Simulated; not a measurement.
# Ca2Pt4, PBE: a self-consistent calculation at fixed positions

Program: an electronic-structure code (development build), plane waves with its own PAW datasets. The cell is a known structure type with other elements put in, then strained and with its atoms displaced. It was generated, and needn't be a real material.

## Input

Lengths are in Å, energies in eV and positions fractional. Keys for the starting density, mixing and convergence are left out.

```yaml
crystal:
  lattice:
    - [0.038804, 3.673312, 3.606932]
    - [3.786839, -0.092438, 3.738174]
    - [3.706639, 3.724355, -0.012238]
  atoms:
    - { symbol: Ca, position: [0.995984, 0.017332, 0.9941] }
    - { symbol: Ca, position: [0.246547, 0.251514, 0.252053] }
    - { symbol: Pt, position: [0.610685, 0.630797, 0.639004] }
    - { symbol: Pt, position: [0.131587, 0.634567, 0.616132] }
    - { symbol: Pt, position: [0.630479, 0.619152, 0.115441] }
    - { symbol: Pt, position: [0.629476, 0.131685, 0.617339] }
kpoints:
  mp_grid: { grid: [4, 4, 4], shift: [0.0, 0.5, 0.5] }
magnetization:
  spin_polarized: false
scf:
  occupations: { method: fermi_dirac, width: 0.0135 }
  lower_state_search: "off"
hamiltonian:
  pseudopotentials: { kind: paw }
  xc: pbe
basis:
  ecutwfc: 420
```

## Result

- Free energy: -53730.4343 eV per cell, -8955.0724 eV per atom (its zero depends on the PAW datasets)
- Energy extrapolated to zero smearing: -53730.4333 eV per cell
- Valence electrons: 92
- k-points at the start of the run: 32
- Spin: not polarised

Electrons near each atom are the smooth valence density's integral over a sphere (radii in Å: Ca 1.40, Pt 1.40). The spheres may overlap, only waves up to 11 Å⁻¹ are summed, and the values aren't ionic charges.

| Atom | Electrons |
|---|---|
| Ca 1 | 8.65 |
| Ca 2 | 8.65 |
| Pt 3 | 17.32 |
| Pt 4 | 17.34 |
| Pt 5 | 17.31 |
| Pt 6 | 17.24 |

Long-wave Fourier components of the smooth valence density, as its integral over the cell times exp(-iG·r), in electrons:

| h k l | d, Å | Re | Im |
|---|---|---|---|
| 0 1 0 | 4.409 | -12.5 | 12.0 |
| 0 0 1 | 4.284 | -12.1 | 13.1 |
| 1 1 1 | 4.266 | -12.1 | -13.0 |
| 1 0 0 | 4.205 | -12.8 | 11.8 |
| 1 0 1 | 3.743 | -0.25 | 0.34 |
| 0 1 1 | 3.726 | -3.00 | -0.28 |
| 1 1 0 | 3.675 | 2.89 | -0.70 |
| 0 1 -1 | 2.674 | 9.93 | -0.24 |
| 1 2 1 | 2.659 | 9.81 | 0.40 |
| 1 -1 0 | 2.654 | 9.77 | 1.04 |
| 1 1 2 | 2.627 | 9.96 | 0.23 |
| 1 0 -1 | 2.576 | 9.52 | 2.82 |
| 2 1 1 | 2.573 | 9.67 | 0.08 |
| 1 -1 1 | 2.290 | 16.0 | -14.3 |

This state isn't known to be the ground state.
